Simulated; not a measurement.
# F12Ir2In2, r2SCAN: a self-consistent calculation at fixed positions

Program: an electronic-structure code (development build), plane waves with its own PAW datasets. The cell is a known structure type with other elements put in, then strained and with its atoms displaced. It was generated, and needn't be a real material.

## Input

Lengths are in Å, energies in eV and positions fractional. Keys for the starting density, mixing and convergence are left out.

```yaml
crystal:
  lattice:
    - [5.02872, -0.008512, 0.033556]
    - [-0.008512, 5.112252, 0.012263]
    - [0.065103, 0.023792, 9.652802]
  atoms:
    - { symbol: F, position: [0.305742, 0.115222, 0.106359] }
    - { symbol: F, position: [0.128366, 0.711469, 0.884366] }
    - { symbol: F, position: [0.698332, 0.883109, 0.108672] }
    - { symbol: F, position: [0.882476, 0.251235, 0.882341] }
    - { symbol: F, position: [0.707849, 0.132219, 0.61529] }
    - { symbol: F, position: [0.863851, 0.70419, 0.383517] }
    - { symbol: F, position: [0.26107, 0.867412, 0.608779] }
    - { symbol: F, position: [0.141334, 0.285974, 0.38446] }
    - { symbol: F, position: [0.302871, 0.700274, 0.243872] }
    - { symbol: F, position: [0.723427, 0.725343, 0.744962] }
    - { symbol: F, position: [0.706787, 0.286126, 0.254266] }
    - { symbol: F, position: [0.2902, 0.299041, 0.749557] }
    - { symbol: Ir, position: [0.506789, 0.533359, 0.986481] }
    - { symbol: Ir, position: [0.505354, 0.493783, 0.496265] }
    - { symbol: In, position: [0.984499, 0.984201, 0.251546] }
    - { symbol: In, position: [0.019385, 0.007076, 0.744994] }
kpoints:
  mp_grid: { grid: [4, 4, 2], shift: [0.5, 0.0, 0.5] }
magnetization:
  spin_polarized: false
scf:
  occupations: { method: fermi_dirac }
  lower_state_search: "off"
hamiltonian:
  pseudopotentials: { kind: paw }
  xc: r2scan
basis:
  ecutwfc: 500
```

## Result

- Free energy: -44821.5113 eV per cell, -2801.3445 eV per atom (its zero depends on the PAW datasets)
- Energy extrapolated to zero smearing: -44821.2652 eV per cell
- Valence electrons: 144
- k-points at the start of the run: 16
- Spin: not polarised

Electrons near each atom are the smooth valence density's integral over a sphere (radii in Å: F 0.96, Ir 1.40, In 1.40). The spheres may overlap, only waves up to 11 Å⁻¹ are summed, and the values aren't ionic charges.

| Atom | Electrons |
|---|---|
| F 1 | 6.60 |
| F 2 | 6.64 |
| F 3 | 6.65 |
| F 4 | 6.71 |
| F 5 | 6.63 |
| F 6 | 6.68 |
| F 7 | 6.72 |
| F 8 | 6.63 |
| F 9 | 6.62 |
| F 10 | 6.64 |
| F 11 | 6.64 |
| F 12 | 6.67 |
| Ir 13 | 14.81 |
| Ir 14 | 14.82 |
| In 15 | 11.47 |
| In 16 | 11.94 |

Long-wave Fourier components of the smooth valence density, as its integral over the cell times exp(-iG·r), in electrons:

| h k l | d, Å | Re | Im |
|---|---|---|---|
| 0 0 1 | 9.652 | -0.47 | 1.33 |
| 0 1 0 | 5.112 | 0.63 | 2.59 |
| 1 0 0 | 5.028 | -2.17 | 0.34 |
| 0 0 2 | 4.826 | -11.8 | 2.15 |
| 0 1 1 | 4.527 | 3.18 | 3.74 |
| 0 1 -1 | 4.508 | 0.89 | 2.73 |
| 1 0 1 | 4.484 | 0.82 | 1.97 |
| 1 0 -1 | 4.435 | -3.48 | -2.53 |
| 1 -1 0 | 3.591 | 33.2 | 1.55 |
| 1 1 0 | 3.579 | 33.1 | 0.15 |
| 0 1 2 | 3.518 | -28.6 | -21.8 |
| 1 0 2 | 3.505 | -32.1 | 19.1 |
| 0 1 -2 | 3.501 | -30.6 | 25.0 |
| 1 0 -2 | 3.459 | -31.1 | -19.0 |

This state isn't known to be the ground state.
